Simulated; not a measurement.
# Al8O24La8, LDA +U: a self-consistent calculation at fixed positions

Program: an electronic-structure code (development build), plane waves with its own PAW datasets. The cell is a crystal's, with a point defect. It was generated, and needn't be a real material.

## Input

Lengths are in Å, energies in eV and positions fractional. Keys for the starting density, mixing and convergence are left out.

```yaml
crystal:
  lattice:
    - [7.57121669, 0.0, 0.0]
    - [0.0, 7.57121669, 0.0]
    - [0.0, 0.0, 7.57121669]
  atoms:
    - { symbol: Al, position: [0.0, 0.0, 0.0] }
    - { symbol: Al, position: [0.0, 0.0, 0.5] }
    - { symbol: Al, position: [0.0, 0.5, 0.0] }
    - { symbol: Al, position: [0.0, 0.5, 0.5] }
    - { symbol: Al, position: [0.5, 0.0, 0.0] }
    - { symbol: Al, position: [0.5, 0.0, 0.5] }
    - { symbol: Al, position: [0.5, 0.5, 0.015891138] }
    - { symbol: Al, position: [0.5, 0.5, 0.484108862] }
    - { symbol: O, position: [0.25, 0.0, 0.0] }
    - { symbol: O, position: [0.25, 0.0, 0.5] }
    - { symbol: O, position: [0.25, 0.5, 0.0] }
    - { symbol: O, position: [0.25, 0.5, 0.5] }
    - { symbol: O, position: [0.75, 0.0, 0.0] }
    - { symbol: O, position: [0.75, 0.0, 0.5] }
    - { symbol: O, position: [0.75, 0.5, 0.0] }
    - { symbol: O, position: [0.75, 0.5, 0.5] }
    - { symbol: O, position: [0.0, 0.25, 0.0] }
    - { symbol: O, position: [0.0, 0.25, 0.5] }
    - { symbol: O, position: [0.0, 0.75, 0.0] }
    - { symbol: O, position: [0.0, 0.75, 0.5] }
    - { symbol: O, position: [0.5, 0.25, 0.0] }
    - { symbol: O, position: [0.5, 0.25, 0.5] }
    - { symbol: O, position: [0.5, 0.75, 0.0] }
    - { symbol: O, position: [0.5, 0.75, 0.5] }
    - { symbol: O, position: [0.0, 0.0, 0.25] }
    - { symbol: O, position: [0.0, 0.0, 0.75] }
    - { symbol: O, position: [0.0, 0.5, 0.25] }
    - { symbol: O, position: [0.0, 0.5, 0.75] }
    - { symbol: O, position: [0.5, 0.0, 0.25] }
    - { symbol: O, position: [0.5, 0.0, 0.75] }
    - { symbol: O, position: [0.5, 0.5, 0.25] }
    - { symbol: O, position: [0.5, 0.5, 0.75], spin: 1.0 }
    - { symbol: La, position: [0.25, 0.25, 0.25] }
    - { symbol: La, position: [0.25, 0.25, 0.75] }
    - { symbol: La, position: [0.25, 0.75, 0.25] }
    - { symbol: La, position: [0.25, 0.75, 0.75] }
    - { symbol: La, position: [0.75, 0.25, 0.25] }
    - { symbol: La, position: [0.75, 0.25, 0.75] }
    - { symbol: La, position: [0.75, 0.75, 0.25] }
    - { symbol: La, position: [0.75, 0.75, 0.75] }
kpoints:
  mp_grid: { grid: [3, 3, 3], shift: [0.5, 0.5, 0.5] }
magnetization:
  spin_polarized: true
scf:
  occupations: { method: fermi_dirac, width: 0.059 }
hamiltonian:
  pseudopotentials: { kind: paw }
  xc: lda
  hubbard:
    projectors: all-electron-ortho-atomic
    sites: [{ species: O, l: p, u_eff: 6.89 }]
basis:
  ecutwfc: 420
total_charge: 1
```

## Result

- Free energy: -66063.1795 eV per cell, -1651.5795 eV per atom (its zero depends on the PAW datasets)
- Energy extrapolated to zero smearing: -66063.1790 eV per cell
- Valence electrons: 255
- k-points at the start of the run: 14 (the crystal's symmetry wasn't imposed)
- Spin: collinear

Electrons near each atom are the smooth valence density's integral over a sphere (radii in Å: Al 1.40, O 0.95, La 1.40). The spheres may overlap, only waves up to 11 Å⁻¹ are summed, and the values aren't ionic charges. The spin moments are the program's own, from other spheres that don't overlap.

| Atom | Electrons | Spin moment, μB |
|---|---|---|
| Al 1 | 4.04 | 0.00 |
| Al 2 | 4.04 | 0.00 |
| Al 3 | 4.04 | 0.00 |
| Al 4 | 4.04 | 0.00 |
| Al 5 | 4.04 | 0.00 |
| Al 6 | 4.04 | 0.00 |
| Al 7 | 4.13 | 0.00 |
| Al 8 | 4.13 | 0.00 |
| O 9 | 5.86 | 0.00 |
| O 10 | 5.86 | 0.00 |
| O 11 | 5.86 | 0.02 |
| O 12 | 5.86 | 0.02 |
| O 13 | 5.86 | 0.00 |
| O 14 | 5.86 | 0.00 |
| O 15 | 5.86 | 0.02 |
| O 16 | 5.86 | 0.02 |
| O 17 | 5.86 | 0.00 |
| O 18 | 5.86 | 0.00 |
| O 19 | 5.86 | 0.00 |
| O 20 | 5.86 | 0.00 |
| O 21 | 5.86 | 0.02 |
| O 22 | 5.86 | 0.02 |
| O 23 | 5.86 | 0.02 |
| O 24 | 5.86 | 0.02 |
| O 25 | 5.86 | 0.00 |
| O 26 | 5.85 | 0.02 |
| O 27 | 5.86 | 0.01 |
| O 28 | 5.86 | 0.00 |
| O 29 | 5.86 | 0.01 |
| O 30 | 5.86 | 0.00 |
| O 31 | 5.95 | 0.00 |
| O 32 | 5.59 | 0.70 |
| La 33 | 8.05 | 0.00 |
| La 34 | 8.04 | -0.01 |
| La 35 | 8.05 | 0.00 |
| La 36 | 8.04 | 0.00 |
| La 37 | 8.05 | 0.00 |
| La 38 | 8.04 | 0.00 |
| La 39 | 8.05 | 0.00 |
| La 40 | 8.04 | -0.01 |

Long-wave Fourier components of the smooth valence density, as its integral over the cell times exp(-iG·r), in electrons:

| h k l | d, Å | Re | Im |
|---|---|---|---|
| 0 0 1 | 7.571 | 0.00 | -0.61 |
| 0 1 0 | 7.571 | 0.25 | 0.00 |
| 1 0 0 | 7.571 | 0.25 | 0.00 |
| 0 1 1 | 5.354 | 0.00 | 0.53 |
| 0 1 -1 | 5.354 | 0.00 | -0.53 |
| 1 0 1 | 5.354 | 0.00 | 0.53 |
| 1 0 -1 | 5.354 | 0.00 | -0.53 |
| 1 1 0 | 5.354 | -0.29 | 0.00 |
| 1 -1 0 | 5.354 | -0.23 | 0.00 |
| 1 1 1 | 4.371 | 0.00 | -0.55 |
| 1 1 -1 | 4.371 | 0.00 | 0.55 |
| 1 -1 1 | 4.371 | 0.00 | -0.47 |
| 1 -1 -1 | 4.371 | 0.00 | 0.47 |
| 0 0 2 | 3.786 | 4.99 | 0.00 |

This state isn't known to be the ground state.
